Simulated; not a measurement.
# Cm2O2, PBE: a self-consistent calculation at fixed positions

Program: an electronic-structure code (development build), plane waves with its own PAW datasets. The cell is strained, with displaced atoms. It was generated, and needn't be a real material.

## Input

Lengths are in Å, energies in eV and positions fractional. Keys for the starting density, mixing and convergence are left out.

```yaml
crystal:
  lattice:
    - [-5.183484, 2.648661, 2.519818]
    - [2.628379, -0.005246, 2.598338]
    - [2.563842, 2.53357, 0.059291]
  atoms:
    - { symbol: Cm, position: [0.00458, 0.991156, 0.98993] }
    - { symbol: Cm, position: [0.507904, 0.505089, 0.509162] }
    - { symbol: O, position: [0.244033, 0.730794, 0.753143] }
    - { symbol: O, position: [0.754216, 0.259225, 0.24202] }
kpoints:
  mp_grid: { grid: [3, 6, 6], shift: [0.0, 0.0, 0.5] }
magnetization:
  spin_polarized: false
scf:
  occupations: { method: fermi_dirac }
  lower_state_search: "off"
hamiltonian:
  pseudopotentials: { kind: paw }
  xc: pbe
basis:
  ecutwfc: 420
```

## Result

- Free energy: -33520.1314 eV per cell, -8380.0329 eV per atom (its zero depends on the PAW datasets)
- Energy extrapolated to zero smearing: -33519.6157 eV per cell
- Valence electrons: 48
- k-points at the start of the run: 54
- Spin: not polarised

Electrons near each atom are the smooth valence density's integral over a sphere (radii in Å: Cm 1.40, O 0.95). The spheres may overlap, only waves up to 11 Å⁻¹ are summed, and the values aren't ionic charges.

| Atom | Electrons |
|---|---|
| Cm 1 | 15.50 |
| Cm 2 | 15.49 |
| O 3 | 5.56 |
| O 4 | 5.57 |

Long-wave Fourier components of the smooth valence density, as the integral over the cell of the density times exp(-iG·r), in electrons:

| h k l | d, Å | Re | Im |
|---|---|---|---|
| 1 0 0 | 5.975 | 0.37 | 0.32 |
| 1 -1 -1 | 3.129 | 0.11 | -1.89 |
| 0 1 0 | 3.107 | -0.82 | 0.86 |
| 0 0 1 | 3.051 | 0.32 | 1.20 |
| 1 -1 0 | 3.001 | 10.4 | -0.75 |
| 0 1 1 | 2.994 | 10.3 | -0.13 |
| 2 0 0 | 2.987 | 10.3 | -1.60 |
| 1 0 -1 | 2.903 | 9.91 | -0.70 |
| 2 -1 -1 | 2.593 | 24.3 | -1.80 |
| 1 1 0 | 2.563 | 24.0 | -0.15 |
| 1 0 1 | 2.563 | 24.0 | -0.42 |
| 2 -1 0 | 2.394 | 0.15 | -0.33 |
| 1 1 1 | 2.377 | -0.61 | 1.63 |
| 2 0 -1 | 2.319 | -0.77 | -0.55 |

This state isn't known to be the ground state. Spin polarisation was switched off, and a magnetic state may lie much lower.
